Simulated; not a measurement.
# Au2SnNd, r2SCAN: a self-consistent calculation at fixed positions

Program: an electronic-structure code (development build), plane waves with its own PAW datasets. The cell is a known structure type with other elements put in, then strained and with its atoms displaced. It was generated, and needn't be a real material.

## Input

Lengths are in Å, energies in eV and positions fractional. Keys for the starting density, mixing and convergence are left out.

```yaml
crystal:
  lattice:
    - [0.01047, 3.462241, 3.472545]
    - [3.454562, 0.011115, 3.471901]
    - [3.462168, 3.469203, 0.003509]
  atoms:
    - { symbol: Au, position: [0.171371, 0.278481, 0.322743] }
    - { symbol: Au, position: [0.679445, 0.745366, 0.771242] }
    - { symbol: Sn, position: [0.919942, 0.054612, 0.041809] }
    - { symbol: Nd, position: [0.520956, 0.423886, 0.540616] }
kpoints:
  mp_grid: { grid: [5, 5, 5], shift: [0.5, 0.5, 0.5] }
magnetization:
  spin_polarized: false
scf:
  occupations: { method: fermi_dirac, width: 0.0139 }
  lower_state_search: standard
hamiltonian:
  pseudopotentials: { kind: paw }
  xc: r2scan
basis:
  ecutwfc: 500
```

## Result

- Free energy: -39709.4879 eV per cell, -9927.3720 eV per atom (its zero depends on the PAW datasets)
- Energy extrapolated to zero smearing: -39709.4807 eV per cell
- Valence electrons: 66
- k-points at the start of the run: 63
- Spin: not polarised

Electrons near each atom are the smooth valence density's integral over a sphere (radii in Å: Au 1.40, Sn 1.40, Nd 1.40). The spheres may overlap, only waves up to 11 Å⁻¹ are summed, and the values aren't ionic charges.

| Atom | Electrons |
|---|---|
| Au 1 | 18.04 |
| Au 2 | 18.04 |
| Sn 3 | 12.33 |
| Nd 4 | 11.77 |

Long-wave Fourier components of the smooth valence density, as its integral over the cell times exp(-iG·r), in electrons:

| h k l | d, Å | Re | Im |
|---|---|---|---|
| 1 1 1 | 4.006 | 8.00 | -1.18 |
| 0 0 1 | 4.001 | -3.25 | 0.96 |
| 1 0 0 | 3.990 | 0.73 | 6.37 |
| 0 1 0 | 3.989 | -1.30 | -7.23 |
| 1 1 0 | 3.470 | -7.96 | -6.00 |
| 1 0 1 | 3.460 | -9.68 | -5.29 |
| 0 1 1 | 3.453 | -8.66 | 5.75 |
| 2 1 1 | 2.452 | 26.5 | 12.4 |
| 1 1 2 | 2.451 | 28.0 | -6.55 |
| 0 1 -1 | 2.449 | 28.7 | 6.84 |
| 1 2 1 | 2.449 | 27.8 | 0.14 |
| 1 0 -1 | 2.447 | 22.9 | 18.1 |
| 1 -1 0 | 2.438 | 24.2 | 11.9 |
| 2 2 1 | 2.093 | -1.81 | -3.42 |

This state isn't known to be the ground state.
